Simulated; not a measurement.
# As4, a composed functional: a self-consistent calculation at fixed positions

Program: an electronic-structure code (development build), plane waves with its own PAW datasets. The cell is strained, with displaced atoms. It was generated, and needn't be a real material.

## Input

Lengths are in Å, energies in eV and positions fractional. Keys for the starting density, mixing and convergence are left out.

```yaml
crystal:
  lattice:
    - [3.700012, 2.101527, -3.464341]
    - [-1.857669, 3.169221, 0.002258]
    - [1.874049, 1.068302, 3.500881]
  atoms:
    - { symbol: As, position: [0.277516, 0.495774, 0.951008] }
    - { symbol: As, position: [0.776331, 0.989795, 0.463941] }
    - { symbol: As, position: [0.223195, 0.002575, 0.543196] }
    - { symbol: As, position: [0.72911, 0.488667, 0.030341] }
kpoints:
  mp_grid: { grid: [2, 3, 3], shift: [0, 0, 0] }
magnetization:
  spin_polarized: false
scf:
  occupations: { method: fermi_dirac }
hamiltonian:
  pseudopotentials: { kind: paw }
  xc:
    exchange: pbe
    correlation: pbe
    exx: { coeff: 0.222, omega: 0.331 }
basis:
  ecutwfc: 420
```

## Result

The hybrid ran on the mesh above. Its free energy and density were then corrected to a 4×5×5 mesh, by adding the change that a PBE run showed between the two meshes.

- Free energy: -19428.2419 eV per cell, -4857.0605 eV per atom (its zero depends on the PAW datasets)
- Valence electrons: 60
- k-points at the start of the run: 10
- Spin: not polarised

Electrons near each atom are the smooth valence density's integral over a sphere (radii in Å: As 1.40). The spheres may overlap, only waves up to 11 Å⁻¹ are summed, and the values aren't ionic charges.

| Atom | Electrons |
|---|---|
| As 1 | 14.10 |
| As 2 | 14.06 |
| As 3 | 14.11 |
| As 4 | 14.04 |

Long-wave Fourier components of the smooth valence density, as its integral over the cell times exp(-iG·r), in electrons:

| h k l | d, Å | Re | Im |
|---|---|---|---|
| 1 0 0 | 5.440 | 0.38 | 0.09 |
| 0 0 1 | 4.077 | -0.04 | 1.83 |
| 0 1 0 | 3.673 | 0.01 | -0.56 |
| 1 0 -1 | 3.489 | -17.3 | 0.46 |
| 1 0 1 | 3.075 | 3.64 | 0.04 |
| 1 -1 0 | 3.061 | 6.79 | -0.28 |
| 1 1 0 | 3.028 | 6.03 | 0.16 |
| 0 1 -1 | 2.739 | -36.6 | -0.68 |
| 2 0 0 | 2.720 | -35.6 | 0.69 |
| 0 1 1 | 2.719 | -36.1 | -1.99 |
| 1 -1 -1 | 2.531 | -1.30 | -0.82 |
| 1 1 -1 | 2.528 | 0.78 | -0.51 |
| 2 0 -1 | 2.413 | -0.20 | 1.79 |
| 1 -1 1 | 2.372 | -1.30 | 0.01 |

This state isn't known to be the ground state.
